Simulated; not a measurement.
# Co4Yb2, PBE: a self-consistent calculation at fixed positions

Program: an electronic-structure code (development build), plane waves with its own PAW datasets. The cell is a known structure type with other elements put in, at an estimated volume. It was generated, and needn't be a real material.

## Input

Lengths are in Å, energies in eV and positions fractional. Keys for the starting density, mixing and convergence are left out.

```yaml
crystal:
  lattice:
    - [0.0, 3.561994, 3.561994]
    - [3.561994, 0.0, 3.561994]
    - [3.561994, 3.561994, 0.0]
  atoms:
    - { symbol: Co, position: [0.625, 0.625, 0.625] }
    - { symbol: Co, position: [0.125, 0.625, 0.625] }
    - { symbol: Co, position: [0.625, 0.625, 0.125] }
    - { symbol: Co, position: [0.625, 0.125, 0.625] }
    - { symbol: Yb, position: [0.0, 0.0, 0.0] }
    - { symbol: Yb, position: [0.25, 0.25, 0.25] }
kpoints:
  mp_grid: { grid: [5, 5, 5], shift: [0.0, 0.0, 0.0] }
magnetization:
  spin_polarized: false
scf:
  occupations: { method: fermi_dirac }
  lower_state_search: "off"
hamiltonian:
  pseudopotentials: { kind: paw }
  xc: pbe
basis:
  ecutwfc: 420
```

## Result

- Free energy: -48094.9037 eV per cell, -8015.8173 eV per atom (its zero depends on the PAW datasets)
- Energy extrapolated to zero smearing: -48094.6112 eV per cell
- Valence electrons: 116
- k-points at the start of the run: 10
- Spin: not polarised

Electrons near each atom are the smooth valence density's integral over a sphere (radii in Å: Co 1.39, Yb 1.40). The spheres may overlap, only waves up to 11 Å⁻¹ are summed, and the values aren't ionic charges.

| Atom | Electrons |
|---|---|
| Co 1 | 16.83 |
| Co 2 | 16.83 |
| Co 3 | 16.83 |
| Co 4 | 16.83 |
| Yb 5 | 22.23 |
| Yb 6 | 22.23 |

Long-wave Fourier components of the smooth valence density, as its integral over the cell times exp(-iG·r), in electrons:

| h k l | d, Å | Re | Im |
|---|---|---|---|
| 0 0 1 | 4.113 | -1.14 | 1.14 |
| 0 1 0 | 4.113 | -1.14 | 1.14 |
| 1 0 0 | 4.113 | -1.14 | 1.14 |
| 1 1 1 | 4.113 | -1.14 | -1.14 |
| 0 1 -1 | 2.519 | 29.1 | 0.00 |
| 1 0 -1 | 2.519 | 29.1 | 0.00 |
| 1 1 2 | 2.519 | 29.1 | 0.00 |
| 1 2 1 | 2.519 | 29.1 | 0.00 |
| 1 -1 0 | 2.519 | 29.1 | 0.00 |
| 2 1 1 | 2.519 | 29.1 | 0.00 |
| 0 1 2 | 2.148 | 27.1 | 27.1 |
| 0 2 1 | 2.148 | 27.1 | 27.1 |
| 1 0 2 | 2.148 | 27.1 | 27.1 |
| 1 1 -1 | 2.148 | 27.1 | -27.1 |

This state isn't known to be the ground state.
